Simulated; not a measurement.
# Si2S4Ba, a composed functional: a self-consistent calculation at fixed positions

Program: an electronic-structure code (development build), plane waves with its own PAW datasets. The cell is a crystal's, with a point defect. It was generated, and needn't be a real material.

## Input

Lengths are in Å, energies in eV and positions fractional. Keys for the starting density, mixing and convergence are left out.

```yaml
crystal:
  lattice:
    - [0.005011, -0.066791, 6.313004]
    - [5.311545, -3.261151, 3.194888]
    - [5.271705, 3.202158, -3.186232]
  atoms:
    - { symbol: Si, position: [0.216493, 0.997851, 0.007475] }
    - { symbol: Si, position: [0.745832, 0.991659, 0.056168] }
    - { symbol: S, position: [0.22467, 0.888337, 0.346024] }
    - { symbol: S, position: [0.750438, 0.137297, 0.665516] }
    - { symbol: S, position: [0.235193, 0.370134, 0.913064] }
    - { symbol: S, position: [0.690315, 0.661097, 0.125219] }
    - { symbol: Ba, position: [0.770789, 0.811219, 0.427955] }
kpoints:
  mp_grid: { grid: [4, 3, 4], shift: [0.0, 0.5, 0.0] }
magnetization:
  spin_polarized: false
scf:
  occupations: { method: fermi_dirac }
  lower_state_search: "off"
hamiltonian:
  pseudopotentials: { kind: paw }
  xc: { exchange: { slater: 0.64, rpw86: 0.36 }, correlation: vwn5 }
basis:
  ecutwfc: 420
```

## Result

- Free energy: -10711.0535 eV per cell, -1530.1505 eV per atom (its zero depends on the PAW datasets)
- Energy extrapolated to zero smearing: -10711.0145 eV per cell
- Valence electrons: 42
- k-points at the start of the run: 26
- Spin: not polarised

Electrons near each atom are the smooth valence density's integral over a sphere (radii in Å: Si 1.40, S 1.32, Ba 1.40). The spheres may overlap, only waves up to 11 Å⁻¹ are summed, and the values aren't ionic charges.

| Atom | Electrons |
|---|---|
| Si 1 | 3.21 |
| Si 2 | 3.11 |
| S 3 | 5.30 |
| S 4 | 5.17 |
| S 5 | 5.13 |
| S 6 | 5.39 |
| Ba 7 | 7.69 |

Long-wave Fourier components of the smooth valence density, as its integral over the cell times exp(-iG·r), in electrons:

| h k l | d, Å | Re | Im |
|---|---|---|---|
| 0 1 0 | 5.500 | 8.57 | 6.56 |
| 0 0 1 | 5.447 | 1.16 | -4.76 |
| 1 1 0 | 5.424 | -5.02 | 2.50 |
| 1 0 -1 | 5.418 | -3.04 | -7.35 |
| 0 1 1 | 5.291 | 7.43 | -7.85 |
| 1 1 -1 | 4.541 | 3.29 | -5.17 |
| 1 0 0 | 4.445 | 0.55 | 5.77 |
| 1 2 0 | 3.461 | 9.54 | -2.94 |
| 1 0 -2 | 3.431 | -8.41 | -1.98 |
| 1 -1 -1 | 3.415 | 7.47 | 4.81 |
| 1 1 1 | 3.393 | -7.54 | -0.02 |
| 0 1 -1 | 3.198 | -12.0 | -1.77 |
| 2 1 -1 | 3.156 | 12.3 | 4.01 |
| 0 2 1 | 3.103 | 5.85 | -0.91 |

This state isn't known to be the ground state.
